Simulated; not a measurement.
# Y3Rh9B3, PBE: a self-consistent calculation at fixed positions

Program: an electronic-structure code (development build), plane waves with its own PAW datasets. The cell is a slab in vacuum. It was generated, and needn't be a real material.

## Input

Lengths are in Å, energies in eV and positions fractional. Keys for the starting density, mixing and convergence are left out.

```yaml
crystal:
  lattice:
    - [4.176042, 0.0, 0.0]
    - [-0.457291, -4.194393, 0.0]
    - [0.0, 0.0, 22.07229]
  atoms:
    - { symbol: "Y", position: [0.006576, 0.961988, 0.147318] }
    - { symbol: "Y", position: [0.007427, 0.9452, 0.333073] }
    - { symbol: "Y", position: [0.060975, 0.876178, 0.517162] }
    - { symbol: Rh, position: [0.525254, 0.483523, 0.143876] }
    - { symbol: Rh, position: [0.515082, 0.419135, 0.332683] }
    - { symbol: Rh, position: [0.537129, 0.368188, 0.509644] }
    - { symbol: Rh, position: [0.513031, 0.997262, 0.047465] }
    - { symbol: Rh, position: [0.525107, 0.970072, 0.226994] }
    - { symbol: Rh, position: [0.544647, 0.941754, 0.427091] }
    - { symbol: Rh, position: [0.980114, 0.482288, 0.045837] }
    - { symbol: Rh, position: [0.011353, 0.447522, 0.237399] }
    - { symbol: Rh, position: [0.061055, 0.443673, 0.426924] }
    - { symbol: B, position: [0.49359, 0.481173, 0.047155] }
    - { symbol: B, position: [0.521684, 0.477373, 0.234564] }
    - { symbol: B, position: [0.533088, 0.423612, 0.42673] }
kpoints:
  mp_grid: { grid: [4, 4, 1], shift: [0.0, 0.0, 0.0] }
magnetization:
  spin_polarized: false
scf:
  occupations: { method: fermi_dirac }
  lower_state_search: "off"
hamiltonian:
  pseudopotentials: { kind: paw }
  xc: pbe
basis:
  ecutwfc: 420
```

## Result

- Free energy: -69645.1255 eV per cell, -4643.0084 eV per atom (its zero depends on the PAW datasets)
- Energy extrapolated to zero smearing: -69644.9372 eV per cell
- Valence electrons: 195
- k-points at the start of the run: 10
- Spin: not polarised

Electrons near each atom are the smooth valence density's integral over a sphere (radii in Å: Y 1.40, Rh 1.40, B 1.15). The spheres may overlap, only waves up to 11 Å⁻¹ are summed, and the values aren't ionic charges.

| Atom | Electrons |
|---|---|
| Y 1 | 9.10 |
| Y 2 | 8.99 |
| Y 3 | 8.98 |
| Rh 4 | 16.55 |
| Rh 5 | 16.45 |
| Rh 6 | 16.62 |
| Rh 7 | 16.27 |
| Rh 8 | 16.55 |
| Rh 9 | 16.60 |
| Rh 10 | 16.29 |
| Rh 11 | 16.52 |
| Rh 12 | 16.61 |
| B 13 | 3.16 |
| B 14 | 3.43 |
| B 15 | 3.81 |

Long-wave Fourier components of the smooth valence density, as its integral over the cell times exp(-iG·r), in electrons:

| h k l | d, Å | Re | Im |
|---|---|---|---|
| 0 0 1 | 22.072 | -18.1 | -107 |
| 0 0 2 | 11.036 | 22.8 | -6.09 |
| 0 0 3 | 7.357 | -18.4 | -31.4 |
| 0 0 4 | 5.518 | 22.9 | -1.00 |
| 0 0 5 | 4.415 | 3.86 | -28.9 |
| 0 1 0 | 4.194 | -20.1 | -12.9 |
| 1 0 0 | 4.151 | -24.4 | 6.30 |
| 0 1 1 | 4.121 | -3.07 | 17.9 |
| 0 1 -1 | 4.121 | 8.83 | -5.41 |
| 1 0 1 | 4.080 | 8.78 | 16.8 |
| 1 0 -1 | 4.080 | 0.76 | -9.22 |
| 0 1 2 | 3.921 | 2.07 | -2.46 |
| 0 1 -2 | 3.921 | -4.46 | -2.47 |
| 1 0 2 | 3.886 | -0.25 | 2.23 |

This state isn't known to be the ground state.
